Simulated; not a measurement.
# Pt4Ba2F8, RPBE: a self-consistent calculation at fixed positions

Program: an electronic-structure code (development build), plane waves with its own PAW datasets. The cell is a stack of two films. It was generated, and needn't be a real material.

## Input

Lengths are in Å, energies in eV and positions fractional. Keys for the starting density, mixing and convergence are left out.

```yaml
crystal:
  lattice:
    - [6.367923, -0.023112, 0.011396]
    - [1.579367, -4.881872, -8.9e-05]
    - [0.014742, 0.004846, 8.259314]
  atoms:
    - { symbol: Pt, position: [0.36077, 0.838872, 0.093401] }
    - { symbol: Pt, position: [0.054871, 0.979685, 0.292231] }
    - { symbol: Ba, position: [0.325109, 0.312468, 0.350566] }
    - { symbol: Ba, position: [0.781549, 0.615271, 0.277877] }
    - { symbol: Pt, position: [0.926496, 0.412852, 0.896767] }
    - { symbol: Pt, position: [0.71949, 0.195886, 0.547536] }
    - { symbol: F, position: [0.543288, 0.95615, 0.587575] }
    - { symbol: F, position: [0.72979, 0.222165, 0.75766] }
    - { symbol: F, position: [0.416206, 0.481195, 0.555465] }
    - { symbol: F, position: [0.051228, 0.944312, 0.557649] }
    - { symbol: F, position: [0.320598, 0.750972, 0.82067] }
    - { symbol: F, position: [0.911514, 0.458991, 0.530322] }
    - { symbol: F, position: [0.188353, 0.304998, 0.765362] }
    - { symbol: F, position: [0.850651, 0.713387, 0.786405] }
kpoints:
  mp_grid: { grid: [3, 4, 2], shift: [0.5, 0.5, 0.5] }
magnetization:
  spin_polarized: false
scf:
  occupations: { method: fermi_dirac }
  lower_state_search: "off"
hamiltonian:
  pseudopotentials: { kind: paw }
  xc: rpbe
basis:
  ecutwfc: 420
```

## Result

- Free energy: -68536.0966 eV per cell, -4895.4355 eV per atom (its zero depends on the PAW datasets)
- Energy extrapolated to zero smearing: -68535.9567 eV per cell
- Valence electrons: 148
- k-points at the start of the run: 12
- Spin: not polarised

Electrons near each atom are the smooth valence density's integral over a sphere (radii in Å: Pt 1.40, Ba 1.40, F 0.96). The spheres may overlap, only waves up to 11 Å⁻¹ are summed, and the values aren't ionic charges.

| Atom | Electrons |
|---|---|
| Pt 1 | 16.82 |
| Pt 2 | 17.03 |
| Ba 3 | 7.68 |
| Ba 4 | 7.54 |
| Pt 5 | 17.35 |
| Pt 6 | 17.66 |
| F 7 | 6.69 |
| F 8 | 6.89 |
| F 9 | 6.76 |
| F 10 | 6.61 |
| F 11 | 6.54 |
| F 12 | 6.72 |
| F 13 | 6.65 |
| F 14 | 6.82 |

Long-wave Fourier components of the smooth valence density, as its integral over the cell times exp(-iG·r), in electrons:

| h k l | d, Å | Re | Im |
|---|---|---|---|
| 0 0 1 | 8.259 | -19.2 | 10.4 |
| 1 0 0 | 6.052 | 16.2 | 4.75 |
| 1 0 1 | 4.890 | -15.0 | -15.1 |
| 0 1 0 | 4.876 | 4.84 | -6.50 |
| 1 0 -1 | 4.873 | 19.6 | -16.5 |
| 1 1 0 | 4.552 | 14.6 | -19.8 |
| 0 1 -1 | 4.201 | -23.1 | 37.7 |
| 0 1 1 | 4.197 | 6.40 | 2.61 |
| 0 0 2 | 4.130 | -2.76 | 0.34 |
| 1 1 1 | 3.989 | -20.7 | -36.4 |
| 1 1 -1 | 3.983 | -6.80 | -16.5 |
| 1 0 2 | 3.417 | -13.6 | 32.5 |
| 1 0 -2 | 3.405 | -11.4 | -18.2 |
| 1 -1 0 | 3.325 | -21.9 | -2.70 |

This state isn't known to be the ground state.
